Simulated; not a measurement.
# Mg4Sn4K4, a composed functional: a self-consistent calculation at fixed positions

Program: an electronic-structure code (development build), plane waves with its own PAW datasets. The cell is a known structure type with other elements put in, then strained and with its atoms displaced. It was generated, and needn't be a real material.

## Input

Lengths are in Å, energies in eV and positions fractional. Keys for the starting density, mixing and convergence are left out.

```yaml
crystal:
  lattice:
    - [8.286747, 0.130494, -0.101956]
    - [0.078488, 5.139512, -0.044602]
    - [-0.109061, -0.079323, 8.8547]
  atoms:
    - { symbol: Mg, position: [0.649355, 0.239119, 0.069374] }
    - { symbol: Mg, position: [0.853432, 0.767721, 0.568864] }
    - { symbol: Mg, position: [0.147096, 0.250866, 0.438406] }
    - { symbol: Mg, position: [0.354572, 0.750983, 0.933684] }
    - { symbol: Sn, position: [0.281587, 0.243717, 0.111716] }
    - { symbol: Sn, position: [0.219455, 0.752771, 0.609826] }
    - { symbol: Sn, position: [0.773827, 0.260319, 0.402936] }
    - { symbol: Sn, position: [0.714653, 0.756417, 0.900645] }
    - { symbol: K, position: [0.505151, 0.249023, 0.684521] }
    - { symbol: K, position: [0.985204, 0.752457, 0.197146] }
    - { symbol: K, position: [0.008078, 0.252261, 0.816903] }
    - { symbol: K, position: [0.493292, 0.761136, 0.309666] }
kpoints:
  mp_grid: { grid: [2, 4, 2], shift: [0.5, 0.5, 0.0] }
magnetization:
  spin_polarized: false
scf:
  occupations: { method: fermi_dirac }
  lower_state_search: "off"
hamiltonian:
  pseudopotentials: { kind: paw }
  xc: { exchange: r2scan, correlation: pbe }
basis:
  ecutwfc: 500
```

## Result

- Free energy: -38031.0683 eV per cell, -3169.2557 eV per atom (its zero depends on the PAW datasets)
- Energy extrapolated to zero smearing: -38030.9285 eV per cell
- Valence electrons: 132
- k-points at the start of the run: 8
- Spin: not polarised

Electrons near each atom are the smooth valence density's integral over a sphere (radii in Å: Mg 1.40, Sn 1.40, K 1.40). The spheres may overlap, only waves up to 11 Å⁻¹ are summed, and the values aren't ionic charges.

| Atom | Electrons |
|---|---|
| Mg 1 | 8.78 |
| Mg 2 | 8.77 |
| Mg 3 | 8.77 |
| Mg 4 | 8.78 |
| Sn 5 | 12.22 |
| Sn 6 | 12.23 |
| Sn 7 | 12.23 |
| Sn 8 | 12.23 |
| K 9 | 7.87 |
| K 10 | 7.86 |
| K 11 | 7.86 |
| K 12 | 7.87 |

Long-wave Fourier components of the smooth valence density, as its integral over the cell times exp(-iG·r), in electrons:

| h k l | d, Å | Re | Im |
|---|---|---|---|
| 0 0 1 | 8.852 | -0.60 | -0.11 |
| 1 0 0 | 8.282 | -0.99 | 0.42 |
| 1 0 -1 | 6.122 | -16.2 | -0.38 |
| 1 0 1 | 5.976 | -15.0 | 0.73 |
| 0 1 0 | 5.137 | 2.46 | 0.00 |
| 0 1 -1 | 4.476 | 15.8 | 0.89 |
| 1 1 0 | 4.427 | -0.79 | 0.32 |
| 0 0 2 | 4.426 | 13.9 | -1.06 |
| 0 1 1 | 4.410 | -14.3 | 1.09 |
| 1 -1 0 | 4.307 | -0.35 | 0.29 |
| 2 0 0 | 4.141 | -22.0 | -0.50 |
| 1 1 -1 | 4.004 | -9.36 | -2.64 |
| 1 0 -2 | 3.943 | 18.3 | 2.10 |
| 1 1 1 | 3.916 | -9.42 | 0.68 |

This state isn't known to be the ground state.
